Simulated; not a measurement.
# Sr2H2Ge2Ga2, a composed functional: a self-consistent calculation at fixed positions

Program: an electronic-structure code (development build), plane waves with its own PAW datasets. The cell is a known structure type with other elements put in, at an estimated volume, with no exact symmetry. It was generated, and needn't be a real material.

## Input

Lengths are in Å, energies in eV and positions fractional. Keys for the starting density, mixing and convergence are left out.

```yaml
crystal:
  lattice:
    - [4.27957564, -0.12796624, -4.98862793]
    - [-2.1179945, 3.69669144, 0.11267947]
    - [4.18081085, 0.12127342, 4.90470971]
  atoms:
    - { symbol: Sr, position: [0.004859, 0.977413, 0.990396] }
    - { symbol: Sr, position: [0.511654, 0.993174, 0.499631] }
    - { symbol: H, position: [0.375397, 0.317431, 0.282106] }
    - { symbol: H, position: [0.880008, 0.353395, 0.79569] }
    - { symbol: Ge, position: [0.456479, 0.666432, 0.877388] }
    - { symbol: Ge, position: [0.947333, 0.684368, 0.375106] }
    - { symbol: Ga, position: [0.060095, 0.364598, 0.61685] }
    - { symbol: Ga, position: [0.539118, 0.298554, 0.105708] }
kpoints:
  mp_grid: { grid: [3, 5, 3], shift: [0.0, 0.5, 0.5] }
magnetization:
  spin_polarized: false
scf:
  occupations: { method: fermi_dirac }
  lower_state_search: "off"
hamiltonian:
  pseudopotentials: { kind: paw }
  xc: { exchange: { rpbe: 0.35, pbe: 0.65 }, correlation: pbe }
basis:
  ecutwfc: 420
```

## Result

- Free energy: -23292.4950 eV per cell, -2911.5619 eV per atom (its zero depends on the PAW datasets)
- Energy extrapolated to zero smearing: -23292.4947 eV per cell
- Valence electrons: 76
- k-points at the start of the run: 23
- Spin: not polarised

Electrons near each atom are the smooth valence density's integral over a sphere (radii in Å: Sr 1.40, H 0.66, Ge 1.40, Ga 1.40). The spheres may overlap, only waves up to 11 Å⁻¹ are summed, and the values aren't ionic charges.

| Atom | Electrons |
|---|---|
| Sr 1 | 8.11 |
| Sr 2 | 8.06 |
| H 3 | 0.69 |
| H 4 | 0.69 |
| Ge 5 | 13.08 |
| Ge 6 | 13.01 |
| Ga 7 | 12.21 |
| Ga 8 | 12.25 |

Long-wave Fourier components of the smooth valence density, as its integral over the cell times exp(-iG·r), in electrons:

| h k l | d, Å | Re | Im |
|---|---|---|---|
| 0 0 1 | 5.913 | 0.71 | 0.93 |
| 1 0 0 | 5.870 | -0.61 | -0.44 |
| 1 0 -1 | 4.941 | -26.2 | 0.49 |
| 1 -1 0 | 3.987 | -1.08 | -1.41 |
| 0 1 -1 | 3.835 | 2.14 | 1.44 |
| 0 1 0 | 3.692 | -8.91 | 1.89 |
| 1 -1 1 | 3.671 | -11.4 | -2.55 |
| 1 0 1 | 3.669 | -10.3 | -1.03 |
| 1 -1 -1 | 3.031 | 39.1 | 0.01 |
| 1 0 -2 | 3.014 | 0.26 | -0.24 |
| 2 -1 0 | 3.008 | 12.4 | -3.65 |
| 2 0 -1 | 2.997 | -0.26 | 0.94 |
| 0 0 2 | 2.956 | 11.1 | 2.76 |
| 2 0 0 | 2.935 | 39.1 | 0.91 |

This state isn't known to be the ground state.
